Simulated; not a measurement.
# PrCuGa3, r2SCAN: a self-consistent calculation at fixed positions

Program: an electronic-structure code (development build), plane waves with its own PAW datasets. The cell is disordered. It was generated, and needn't be a real material.

## Input

Lengths are in Å, energies in eV and positions fractional. Keys for the starting density, mixing and convergence are left out.

```yaml
crystal:
  lattice:
    - [5.374671, 0.139207, -0.422992]
    - [-0.439527, 4.207284, -0.71686]
    - [1.629534, -0.382286, 4.315987]
  atoms:
    - { symbol: Pr, position: [0.755775, 0.9604, 0.598498] }
    - { symbol: Cu, position: [0.270011, 0.323872, 0.546422] }
    - { symbol: Ga, position: [0.951672, 0.332107, 0.129488] }
    - { symbol: Ga, position: [0.183449, 0.815938, 0.011543] }
    - { symbol: Ga, position: [0.569716, 0.581767, 0.063121] }
kpoints:
  mp_grid: { grid: [4, 4, 4], shift: [0.5, 0.5, 0.0] }
magnetization:
  spin_polarized: false
scf:
  occupations: { method: fermi_dirac }
  lower_state_search: standard
hamiltonian:
  pseudopotentials: { kind: paw }
  xc: r2scan
basis:
  ecutwfc: 500
```

## Result

- Free energy: -24949.6880 eV per cell, -4989.9376 eV per atom (its zero depends on the PAW datasets)
- Energy extrapolated to zero smearing: -24949.5172 eV per cell
- Valence electrons: 71
- k-points at the start of the run: 32
- Spin: not polarised

Electrons near each atom are the smooth valence density's integral over a sphere (radii in Å: Pr 1.40, Cu 1.40, Ga 1.40). The spheres may overlap, only waves up to 11 Å⁻¹ are summed, and the values aren't ionic charges.

| Atom | Electrons |
|---|---|
| Pr 1 | 10.48 |
| Cu 2 | 18.29 |
| Ga 3 | 12.30 |
| Ga 4 | 12.23 |
| Ga 5 | 12.16 |

Long-wave Fourier components of the smooth valence density, as its integral over the cell times exp(-iG·r), in electrons:

| h k l | d, Å | Re | Im |
|---|---|---|---|
| 1 0 0 | 5.184 | 3.35 | -9.77 |
| 0 0 1 | 4.290 | 5.25 | -3.14 |
| 0 1 0 | 4.127 | -9.73 | -7.00 |
| 1 0 1 | 3.853 | 7.48 | 1.65 |
| 0 1 -1 | 3.471 | -5.24 | 11.2 |
| 1 1 0 | 3.249 | -0.80 | -2.64 |
| 1 -1 0 | 3.210 | 12.0 | 11.1 |
| 1 -1 1 | 3.208 | -17.8 | -4.50 |
| 1 0 -1 | 2.939 | -0.33 | 10.4 |
| 0 1 1 | 2.643 | -4.10 | 23.6 |
| 1 1 -1 | 2.642 | 36.7 | -17.8 |
| 2 0 0 | 2.592 | -10.9 | -4.15 |
| 2 0 1 | 2.541 | 19.3 | -24.9 |
| 1 1 1 | 2.540 | 9.88 | -27.0 |

This state isn't known to be the ground state.
